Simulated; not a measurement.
# Pd3Tb, PBE: a self-consistent calculation at fixed positions

Program: an electronic-structure code (development build), plane waves with its own PAW datasets. The cell is a known structure type with other elements put in, at an estimated volume. It was generated, and needn't be a real material.

## Input

Lengths are in Å, energies in eV and positions fractional. Keys for the starting density, mixing and convergence are left out.

```yaml
crystal:
  lattice:
    - [4.077269, 0.0, 0.0]
    - [0.0, 4.077269, 0.0]
    - [0.0, 0.0, 4.077269]
  atoms:
    - { symbol: Pd, position: [0.0, 0.5, 0.5] }
    - { symbol: Pd, position: [0.5, 0.0, 0.5] }
    - { symbol: Pd, position: [0.5, 0.5, 0.0] }
    - { symbol: Tb, position: [0.0, 0.0, 0.0] }
kpoints:
  mp_grid: { grid: [5, 5, 5], shift: [0.5, 0.5, 0.5] }
magnetization:
  spin_polarized: false
scf:
  occupations: { method: fermi_dirac, width: 0.0378 }
  lower_state_search: "off"
hamiltonian:
  pseudopotentials: { kind: paw }
  xc: pbe
basis:
  ecutwfc: 420
```

## Result

- Free energy: -30859.5998 eV per cell, -7714.8999 eV per atom (its zero depends on the PAW datasets)
- Energy extrapolated to zero smearing: -30859.5074 eV per cell
- Valence electrons: 73
- k-points at the start of the run: 10
- Spin: not polarised

Electrons near each atom are the smooth valence density's integral over a sphere (radii in Å: Pd 1.40, Tb 1.40). The spheres may overlap, only waves up to 11 Å⁻¹ are summed, and the values aren't ionic charges.

| Atom | Electrons |
|---|---|
| Pd 1 | 17.36 |
| Pd 2 | 17.36 |
| Pd 3 | 17.36 |
| Tb 4 | 17.09 |

Long-wave Fourier components of the smooth valence density, as its integral over the cell times exp(-iG·r), in electrons:

| h k l | d, Å | Re | Im |
|---|---|---|---|
| 0 1 1 | 2.883 | -0.02 | 0.00 |
| 0 1 -1 | 2.883 | -0.02 | 0.00 |
| 1 0 1 | 2.883 | -0.02 | 0.00 |
| 1 0 -1 | 2.883 | -0.02 | 0.00 |
| 1 1 0 | 2.883 | -0.02 | 0.00 |
| 1 -1 0 | 2.883 | -0.02 | 0.00 |
| 1 1 1 | 2.354 | 36.9 | 0.00 |
| 1 1 -1 | 2.354 | 36.9 | 0.00 |
| 1 -1 1 | 2.354 | 36.9 | 0.00 |
| 1 -1 -1 | 2.354 | 36.9 | 0.00 |
| 0 0 2 | 2.039 | 30.7 | 0.00 |
| 0 2 0 | 2.039 | 30.7 | 0.00 |
| 2 0 0 | 2.039 | 30.7 | 0.00 |
| 0 1 2 | 1.823 | 0.33 | 0.00 |

A later search on this cell and these settings reached a state 7.0 meV per atom lower, so the state above isn't the ground state.
